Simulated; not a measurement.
# PrSi2Au2, PBE: a self-consistent calculation at fixed positions

Program: an electronic-structure code (development build), plane waves with its own PAW datasets. The cell is strained, with displaced atoms. It was generated, and needn't be a real material.

## Input

Lengths are in Å, energies in eV and positions fractional. Keys for the starting density, mixing and convergence are left out.

```yaml
crystal:
  lattice:
    - [0.038907, 4.244299, 0.101425]
    - [4.257577, 0.038907, -0.08822]
    - [2.2527, 2.021509, -4.850825]
  atoms:
    - { symbol: Pr, position: [0.01303, 0.046457, 0.963269] }
    - { symbol: Si, position: [0.38634, 0.38112, 0.200494] }
    - { symbol: Si, position: [0.632238, 0.578821, 0.799843] }
    - { symbol: Au, position: [0.650567, 0.304012, 0.520971] }
    - { symbol: Au, position: [0.210943, 0.691003, 0.600436] }
kpoints:
  mp_grid: { grid: [5, 5, 4], shift: [0.5, 0.5, 0.0] }
magnetization:
  spin_polarized: false
scf:
  occupations: { method: fermi_dirac, width: 0.0984 }
  lower_state_search: "off"
hamiltonian:
  pseudopotentials: { kind: paw }
  xc: pbe
basis:
  ecutwfc: 420
```

## Result

- Free energy: -34503.8306 eV per cell, -6900.7661 eV per atom (its zero depends on the PAW datasets)
- Energy extrapolated to zero smearing: -34503.6438 eV per cell
- Valence electrons: 59
- k-points at the start of the run: 51
- Spin: not polarised

Electrons near each atom are the smooth valence density's integral over a sphere (radii in Å: Pr 1.40, Si 1.40, Au 1.40). The spheres may overlap, only waves up to 11 Å⁻¹ are summed, and the values aren't ionic charges.

| Atom | Electrons |
|---|---|
| Pr 1 | 10.65 |
| Si 2 | 3.84 |
| Si 3 | 4.46 |
| Au 4 | 18.26 |
| Au 5 | 18.38 |

Long-wave Fourier components of the smooth valence density, as its integral over the cell times exp(-iG·r), in electrons:

| h k l | d, Å | Re | Im |
|---|---|---|---|
| 0 0 1 | 4.850 | -17.5 | 13.4 |
| 0 1 1 | 3.959 | 7.36 | -1.94 |
| 1 0 0 | 3.957 | 0.05 | -2.73 |
| 0 1 0 | 3.836 | -5.59 | -2.78 |
| 1 0 1 | 3.817 | 15.9 | 1.96 |
| 1 1 1 | 3.033 | -15.6 | -2.32 |
| 1 -1 0 | 2.974 | -10.7 | -7.36 |
| 1 0 -1 | 2.634 | 3.94 | -2.38 |
| 0 1 2 | 2.629 | 6.96 | -1.19 |
| 1 -1 -1 | 2.611 | 18.2 | 13.9 |
| 1 1 0 | 2.577 | 22.1 | 7.06 |
| 1 1 2 | 2.566 | 22.9 | -5.35 |
| 0 1 -1 | 2.523 | 14.1 | 2.26 |
| 1 0 2 | 2.512 | -7.84 | 5.59 |

This state isn't known to be the ground state.
